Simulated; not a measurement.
# Ti2O2, r2SCAN: a self-consistent calculation at fixed positions

Program: an electronic-structure code (development build), plane waves with its own PAW datasets. The cell is a known structure type with other elements put in, at an estimated volume. It was generated, and needn't be a real material.

## Input

Lengths are in Å, energies in eV and positions fractional. Keys for the starting density, mixing and convergence are left out.

```yaml
crystal:
  lattice:
    - [4.57421088, 2.28710544, 2.28710544]
    - [2.28710544, 4.57421088, 2.28710544]
    - [2.28710544, 2.28710544, 4.57421088]
  atoms:
    - { symbol: Ti, position: [0.0, 0.0, 0.0], spin: 2.0 }
    - { symbol: Ti, position: [0.5, 0.5, 0.5], spin: -2.0 }
    - { symbol: O, position: [0.25, 0.25, 0.25] }
    - { symbol: O, position: [0.75, 0.75, 0.75] }
kpoints:
  mp_grid: { grid: [6, 6, 6], shift: [0.5, 0.5, 0.5] }
magnetization:
  spin_polarized: true
scf:
  occupations: { method: gaussian, width: 0.0163 }
hamiltonian:
  pseudopotentials: { kind: paw }
  xc: r2scan
basis:
  ecutwfc: 500
```

## Result

- Free energy: -6150.0326 eV per cell, -1537.5081 eV per atom (its zero depends on the PAW datasets)
- Energy extrapolated to zero smearing: -6150.0322 eV per cell
- Valence electrons: 36
- k-points at the start of the run: 28
- Spin: collinear
- Total spin moment of the cell: about 0.0 μB

Electrons near each atom are the smooth valence density's integral over a sphere (radii in Å: Ti 1.40, O 0.95). The spheres may overlap, only waves up to 11 Å⁻¹ are summed, and the values aren't ionic charges. The spin moments are the program's own, from other spheres that don't overlap.

| Atom | Electrons | Spin moment, μB |
|---|---|---|
| Ti 1 | 10.84 | 1.19 |
| Ti 2 | 10.84 | -1.19 |
| O 3 | 5.69 | 0.00 |
| O 4 | 5.69 | 0.00 |

Long-wave Fourier components of the smooth valence density, as its integral over the cell times exp(-iG·r), in electrons:

| h k l | d, Å | Re | Im |
|---|---|---|---|
| 0 1 1 | 2.641 | 5.01 | 0.00 |
| 1 0 1 | 2.641 | 5.01 | 0.00 |
| 1 1 0 | 2.641 | 5.01 | 0.00 |
| 2 2 2 | 2.641 | 5.01 | 0.00 |
| 1 1 2 | 2.287 | 18.6 | 0.00 |
| 1 2 1 | 2.287 | 18.6 | 0.00 |
| 2 1 1 | 2.287 | 18.6 | 0.00 |
| 2 3 3 | 1.617 | 11.2 | 0.00 |
| 0 1 -1 | 1.617 | 11.2 | 0.00 |
| 1 -1 0 | 1.617 | 11.2 | 0.00 |
| 3 3 2 | 1.617 | 11.2 | 0.00 |
| 1 0 -1 | 1.617 | 11.2 | 0.00 |
| 3 2 3 | 1.617 | 11.2 | 0.00 |
| 1 3 2 | 1.379 | 2.08 | 0.00 |

This state isn't known to be the ground state.
